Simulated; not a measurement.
# Ge6N8, r2SCAN: a self-consistent calculation at fixed positions

Program: an electronic-structure code (development build), plane waves with its own PAW datasets. The cell is a known structure type with other elements put in, then strained and with its atoms displaced. It was generated, and needn't be a real material.

## Input

Lengths are in Å, energies in eV and positions fractional. Keys for the starting density, mixing and convergence are left out.

```yaml
crystal:
  lattice:
    - [-0.027494, 3.826734, 3.823611]
    - [3.816107, -0.051436, 3.847553]
    - [3.857161, 3.89173, -0.09249]
  atoms:
    - { symbol: Ge, position: [0.612167, 0.62934, 0.63181] }
    - { symbol: Ge, position: [0.135234, 0.608613, 0.622543] }
    - { symbol: Ge, position: [0.630645, 0.632891, 0.115015] }
    - { symbol: Ge, position: [0.618194, 0.126683, 0.619181] }
    - { symbol: Ge, position: [0.014446, 0.993621, 0.987724] }
    - { symbol: Ge, position: [0.263461, 0.224516, 0.242506] }
    - { symbol: "N", position: [0.371299, 0.384305, 0.371958] }
    - { symbol: "N", position: [0.383726, 0.871663, 0.885683] }
    - { symbol: "N", position: [0.372116, 0.391865, 0.856819] }
    - { symbol: "N", position: [0.860692, 0.396628, 0.882465] }
    - { symbol: "N", position: [0.84419, 0.372762, 0.41143] }
    - { symbol: "N", position: [0.877593, 0.878977, 0.862167] }
    - { symbol: "N", position: [0.369739, 0.866208, 0.389926] }
    - { symbol: "N", position: [0.853569, 0.861929, 0.39907] }
kpoints:
  mp_grid: { grid: [4, 4, 4], shift: [0.0, 0.5, 0.0] }
magnetization:
  spin_polarized: false
scf:
  occupations: { method: fermi_dirac }
  lower_state_search: "off"
hamiltonian:
  pseudopotentials: { kind: paw }
  xc: r2scan
basis:
  ecutwfc: 500
```

## Result

- Free energy: -28890.8351 eV per cell, -2063.6311 eV per atom (its zero depends on the PAW datasets)
- Energy extrapolated to zero smearing: -28890.8351 eV per cell
- Valence electrons: 124
- k-points at the start of the run: 32
- Spin: not polarised

Electrons near each atom are the smooth valence density's integral over a sphere (radii in Å: Ge 1.40, N 1.02). The spheres may overlap, only waves up to 11 Å⁻¹ are summed, and the values aren't ionic charges.

| Atom | Electrons |
|---|---|
| Ge 1 | 15.32 |
| Ge 2 | 15.10 |
| Ge 3 | 14.90 |
| Ge 4 | 15.06 |
| Ge 5 | 15.37 |
| Ge 6 | 15.30 |
| N 7 | 5.43 |
| N 8 | 5.58 |
| N 9 | 5.48 |
| N 10 | 5.43 |
| N 11 | 5.37 |
| N 12 | 5.46 |
| N 13 | 5.56 |
| N 14 | 5.36 |

Long-wave Fourier components of the smooth valence density, as the integral over the cell of the density times exp(-iG·r), in electrons:

| h k l | d, Å | Re | Im |
|---|---|---|---|
| 0 0 1 | 4.547 | -5.46 | 7.83 |
| 0 1 0 | 4.483 | -4.48 | 6.34 |
| 1 0 0 | 4.447 | -8.16 | 3.67 |
| 1 1 1 | 4.405 | -5.97 | -5.73 |
| 1 0 1 | 3.884 | 0.97 | 0.34 |
| 1 1 0 | 3.880 | -0.41 | -1.29 |
| 0 1 1 | 3.850 | 0.10 | -0.85 |
| 0 1 -1 | 2.787 | 18.3 | 3.37 |
| 1 0 -1 | 2.757 | 18.3 | -1.38 |
| 1 1 2 | 2.738 | 17.7 | 1.27 |
| 1 -1 0 | 2.730 | 17.8 | -1.40 |
| 1 2 1 | 2.709 | 17.5 | 4.24 |
| 2 1 1 | 2.705 | 17.9 | 0.23 |
| 1 1 -1 | 2.370 | 19.0 | -22.7 |

This state isn't known to be the ground state.
